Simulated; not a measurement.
# IrC5O5, revPBE: a self-consistent calculation at fixed positions

Program: an electronic-structure code (development build), plane waves with its own PAW datasets. The system is an isolated atom, molecule or cluster in a periodic box.

## Input

Lengths are in Å, energies in eV and positions fractional. Keys for the starting density, mixing and convergence are left out.

```yaml
crystal:
  lattice:
    - [16.81419, 0.0, 0.0]
    - [0.0, 16.81419, 0.0]
    - [0.0, 0.0, 16.81419]
  atoms:
    - { symbol: Ir, position: [0.5, 0.5, 0.5] }
    - { symbol: C, position: [0.624397368, 0.5, 0.5] }
    - { symbol: O, position: [0.692791982, 0.5, 0.5] }
    - { symbol: C, position: [0.437801316, 0.607731281, 0.5] }
    - { symbol: O, position: [0.403604009, 0.666962754, 0.5] }
    - { symbol: C, position: [0.437801316, 0.392268719, 0.5] }
    - { symbol: O, position: [0.403604009, 0.333037246, 0.5] }
    - { symbol: C, position: [0.5, 0.5, 0.624397368] }
    - { symbol: O, position: [0.5, 0.5, 0.692791982] }
    - { symbol: C, position: [0.5, 0.5, 0.375602632] }
    - { symbol: O, position: [0.5, 0.5, 0.307208018] }
kpoints:
  mp_grid: { grid: [1, 1, 1], shift: [0.0, 0.0, 0.0] }
magnetization:
  spin_polarized: false
scf:
  occupations: { method: gaussian, width: 0.0935 }
  lower_state_search: "off"
hamiltonian:
  pseudopotentials: { kind: paw }
  xc: revpbe
basis:
  ecutwfc: 420
```

## Result

- Free energy: -16041.1860 eV per cell, -1458.2896 eV per atom (its zero depends on the PAW datasets)
- Energy extrapolated to zero smearing: -16041.1339 eV per cell
- Valence electrons: 67
- k-points at the start of the run: 1
- Spin: not polarised

Electrons near each atom are the smooth valence density's integral over a sphere (radii in Å: Ir 1.40, C 1.06, O 0.95). The spheres may overlap, only waves up to 11 Å⁻¹ are summed, and the values aren't ionic charges.

| Atom | Electrons |
|---|---|
| Ir 1 | 16.20 |
| C 2 | 4.80 |
| O 3 | 5.97 |
| C 4 | 4.80 |
| O 5 | 5.97 |
| C 6 | 4.80 |
| O 7 | 5.97 |
| C 8 | 4.80 |
| O 9 | 5.97 |
| C 10 | 4.80 |
| O 11 | 5.97 |

Long-wave Fourier components of the smooth valence density, as its integral over the cell times exp(-iG·r), in electrons:

| h k l | d, Å | Re | Im |
|---|---|---|---|
| 0 0 1 | 16.814 | -55.9 | 0.00 |
| 0 1 0 | 16.814 | -58.2 | 0.00 |
| 1 0 0 | 16.814 | -58.2 | -1.44 |
| 0 1 1 | 11.889 | 47.4 | 0.00 |
| 0 1 -1 | 11.889 | 47.4 | 0.00 |
| 1 0 1 | 11.889 | 47.4 | 1.42 |
| 1 0 -1 | 11.889 | 47.4 | 1.42 |
| 1 1 0 | 11.889 | 50.8 | -2.61 |
| 1 -1 0 | 11.889 | 50.8 | -2.61 |
| 1 1 1 | 9.708 | -40.2 | 2.58 |
| 1 1 -1 | 9.708 | -40.2 | 2.58 |
| 1 -1 1 | 9.708 | -40.2 | 2.58 |
| 1 -1 -1 | 9.708 | -40.2 | 2.58 |
| 0 0 2 | 8.407 | 35.4 | 0.00 |

This state isn't known to be the ground state.
